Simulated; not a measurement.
# Zn2Te2N4H8, PBE: a self-consistent calculation at fixed positions

Program: an electronic-structure code (development build), plane waves with its own PAW datasets. The cell is disordered. It was generated, and needn't be a real material.

## Input

Lengths are in Å, energies in eV and positions fractional. Keys for the starting density, mixing and convergence are left out.

```yaml
crystal:
  lattice:
    - [5.998148, 0.496633, 0.355423]
    - [0.209776, 5.50011, 1.300893]
    - [0.697297, -1.388013, 6.300252]
  atoms:
    - { symbol: Zn, position: [0.35411, 0.173884, 0.634858] }
    - { symbol: Zn, position: [0.935712, 0.908763, 0.081894] }
    - { symbol: Te, position: [0.900691, 0.727871, 0.619675] }
    - { symbol: Te, position: [0.468177, 0.704904, 0.01444] }
    - { symbol: "N", position: [0.145249, 0.25168, 0.276066] }
    - { symbol: "N", position: [0.768119, 0.158386, 0.425547] }
    - { symbol: H, position: [0.678065, 0.085779, 0.816318] }
    - { symbol: H, position: [0.8899, 0.503229, 0.960497] }
    - { symbol: H, position: [0.292424, 0.134116, 0.001698] }
    - { symbol: H, position: [0.968935, 0.17296, 0.793688] }
    - { symbol: "N", position: [0.792533, 0.512126, 0.264436] }
    - { symbol: "N", position: [0.552581, 0.22794, 0.160653] }
    - { symbol: H, position: [0.699872, 0.372553, 0.771483] }
    - { symbol: H, position: [0.295125, 0.765231, 0.684497] }
    - { symbol: H, position: [0.610776, 0.464931, 0.547269] }
    - { symbol: H, position: [0.985763, 0.291771, 0.561964] }
kpoints:
  mp_grid: { grid: [3, 3, 3], shift: [0.5, 0.5, 0.5] }
magnetization:
  spin_polarized: false
scf:
  occupations: { method: fermi_dirac }
  lower_state_search: "off"
hamiltonian:
  pseudopotentials: { kind: paw }
  xc: pbe
basis:
  ecutwfc: 420
```

## Result

- Free energy: -22231.8348 eV per cell, -1389.4897 eV per atom (its zero depends on the PAW datasets)
- Energy extrapolated to zero smearing: -22231.7008 eV per cell
- Valence electrons: 84
- k-points at the start of the run: 14
- Spin: not polarised

Electrons near each atom are the smooth valence density's integral over a sphere (radii in Å: Zn 1.40, Te 1.40, N 1.02, H 0.66). The spheres may overlap, only waves up to 11 Å⁻¹ are summed, and the values aren't ionic charges.

| Atom | Electrons |
|---|---|
| Zn 1 | 10.71 |
| Zn 2 | 10.71 |
| Te 3 | 13.78 |
| Te 4 | 13.75 |
| N 5 | 4.15 |
| N 6 | 4.20 |
| H 7 | 0.46 |
| H 8 | 0.45 |
| H 9 | 0.45 |
| H 10 | 0.50 |
| N 11 | 4.18 |
| N 12 | 4.14 |
| H 13 | 0.46 |
| H 14 | 0.50 |
| H 15 | 0.45 |
| H 16 | 0.45 |

Long-wave Fourier components of the smooth valence density, as its integral over the cell times exp(-iG·r), in electrons:

| h k l | d, Å | Re | Im |
|---|---|---|---|
| 0 0 1 | 6.419 | 3.63 | 0.17 |
| 1 0 0 | 5.914 | 1.84 | 8.88 |
| 0 1 0 | 5.607 | 5.99 | 7.48 |
| 1 0 1 | 4.703 | -4.68 | -3.29 |
| 1 1 0 | 4.360 | -5.85 | 4.98 |
| 0 1 1 | 4.223 | -3.67 | 15.2 |
| 0 1 -1 | 4.223 | 6.96 | 12.9 |
| 1 0 -1 | 4.065 | -14.2 | -0.09 |
| 1 -1 0 | 3.830 | 15.4 | -11.5 |
| 1 1 1 | 3.801 | 12.8 | -19.5 |
| 1 1 -1 | 3.439 | 21.0 | 2.93 |
| 1 -1 1 | 3.434 | 12.5 | 17.2 |
| 0 0 2 | 3.209 | 7.66 | -26.1 |
| 1 -1 -1 | 3.161 | -5.32 | 14.6 |

This state isn't known to be the ground state.
